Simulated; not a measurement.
# Ru2As2, r2SCAN +U: a self-consistent calculation at fixed positions

Program: an electronic-structure code (development build), plane waves with its own PAW datasets. The cell is a known structure type with other elements put in, at an estimated volume. It was generated, and needn't be a real material.

## Input

Lengths are in Å, energies in eV and positions fractional. Keys for the starting density, mixing and convergence are left out.

```yaml
crystal:
  lattice:
    - [2.69519895, 2.69519895, 0.0]
    - [-2.69519895, 2.69519895, 0.0]
    - [0.0, 0.0, 5.39039789]
  atoms:
    - { symbol: Ru, position: [0.0, 0.0, 0.0], spin: 5.0 }
    - { symbol: Ru, position: [0.5, 0.5, 0.5], spin: -5.0 }
    - { symbol: As, position: [0.0, 0.0, 0.5] }
    - { symbol: As, position: [0.5, 0.5, 0.0] }
kpoints:
  mp_grid: { grid: [5, 5, 4], shift: [0.5, 0.5, 0.5] }
magnetization:
  spin_polarized: true
scf:
  occupations: { method: fermi_dirac, width: 0.0287 }
hamiltonian:
  pseudopotentials: { kind: paw }
  xc: r2scan
  hubbard:
    projectors: all-electron-ortho-atomic
    sites: [{ species: Ru, l: d, u_eff: 1.18 }]
basis:
  ecutwfc: 500
```

## Result

- Free energy: -21506.6105 eV per cell, -5376.6526 eV per atom (its zero depends on the PAW datasets)
- Energy extrapolated to zero smearing: -21506.6072 eV per cell
- Valence electrons: 62
- k-points at the start of the run: 12
- Spin: collinear
- Total spin moment of the cell: about 0.0 μB

Electrons near each atom are the smooth valence density's integral over a sphere (radii in Å: Ru 1.40, As 1.40). The spheres may overlap, only waves up to 11 Å⁻¹ are summed, and the values aren't ionic charges. The spin moments are the program's own, from other spheres that don't overlap.

| Atom | Electrons | Spin moment, μB |
|---|---|---|
| Ru 1 | 14.87 | 1.57 |
| Ru 2 | 14.87 | -1.57 |
| As 3 | 14.06 | -0.07 |
| As 4 | 14.06 | 0.07 |

Long-wave Fourier components of the smooth valence density, as its integral over the cell times exp(-iG·r), in electrons:

| h k l | d, Å | Re | Im |
|---|---|---|---|
| 0 1 1 | 3.112 | -0.59 | 0.00 |
| 0 1 -1 | 3.112 | -0.59 | 0.00 |
| 1 0 1 | 3.112 | -0.59 | 0.00 |
| 1 0 -1 | 3.112 | -0.59 | 0.00 |
| 1 1 0 | 2.695 | 36.0 | 0.00 |
| 1 -1 0 | 2.695 | 36.0 | 0.00 |
| 0 0 2 | 2.695 | 35.6 | 0.00 |
| 0 2 0 | 1.906 | 24.3 | 0.00 |
| 2 0 0 | 1.906 | 24.3 | 0.00 |
| 1 1 2 | 1.906 | 24.3 | 0.00 |
| 1 1 -2 | 1.906 | 24.3 | 0.00 |
| 1 -1 2 | 1.906 | 24.3 | 0.00 |
| 1 -1 -2 | 1.906 | 24.3 | 0.00 |
| 1 2 1 | 1.625 | -3.48 | 0.00 |

This state isn't known to be the ground state.
